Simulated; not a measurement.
# TeNa2, r2SCAN: a self-consistent calculation at fixed positions

Program: an electronic-structure code (development build), plane waves with its own PAW datasets. The cell matches entry 1538741 of the Crystallography Open Database, at 1.045 times its volume per atom.

## Input

Lengths are in Å, energies in eV and positions fractional. Keys for the starting density, mixing and convergence are left out.

```yaml
crystal:
  lattice:
    - [0.0, 3.72008766, 3.72008766]
    - [3.72008766, 0.0, 3.72008766]
    - [3.72008766, 3.72008766, 0.0]
  atoms:
    - { symbol: Te, position: [0.0, 0.0, 0.0] }
    - { symbol: Na, position: [0.25, 0.25, 0.25] }
    - { symbol: Na, position: [0.75, 0.75, 0.75] }
kpoints:
  mp_grid: { grid: [4, 4, 4], shift: [0.0, 0.0, 0.0] }
magnetization:
  spin_polarized: false
scf:
  occupations: { method: cold, width: 0.1807 }
  lower_state_search: "off"
hamiltonian:
  pseudopotentials: { kind: paw }
  xc: r2scan
basis:
  ecutwfc: 500
```

## Result

- Free energy: -9975.4049 eV per cell, -3325.1350 eV per atom (its zero depends on the PAW datasets)
- Energy extrapolated to zero smearing: -9975.4049 eV per cell
- Valence electrons: 34
- k-points at the start of the run: 8
- Spin: not polarised

Electrons near each atom are the smooth valence density's integral over a sphere (radii in Å: Te 1.40, Na 1.40). The spheres may overlap, only waves up to 11 Å⁻¹ are summed, and the values aren't ionic charges.

| Atom | Electrons |
|---|---|
| Te 1 | 14.18 |
| Na 2 | 8.20 |
| Na 3 | 8.20 |

Long-wave Fourier components of the smooth valence density, as its integral over the cell times exp(-iG·r), in electrons:

| h k l | d, Å | Re | Im |
|---|---|---|---|
| 0 0 1 | 4.296 | 12.2 | 0.00 |
| 0 1 0 | 4.296 | 12.2 | 0.00 |
| 1 0 0 | 4.296 | 12.2 | 0.00 |
| 1 1 1 | 4.296 | 12.2 | 0.00 |
| 0 1 1 | 3.720 | -3.16 | 0.00 |
| 1 0 1 | 3.720 | -3.16 | 0.00 |
| 1 1 0 | 3.720 | -3.16 | 0.00 |
| 0 1 -1 | 2.631 | 20.8 | 0.00 |
| 1 0 -1 | 2.631 | 20.8 | 0.00 |
| 1 1 2 | 2.631 | 20.8 | 0.00 |
| 1 2 1 | 2.631 | 20.8 | 0.00 |
| 1 -1 0 | 2.631 | 20.8 | 0.00 |
| 2 1 1 | 2.631 | 20.8 | 0.00 |
| 0 1 2 | 2.243 | 6.81 | 0.00 |

This state isn't known to be the ground state.
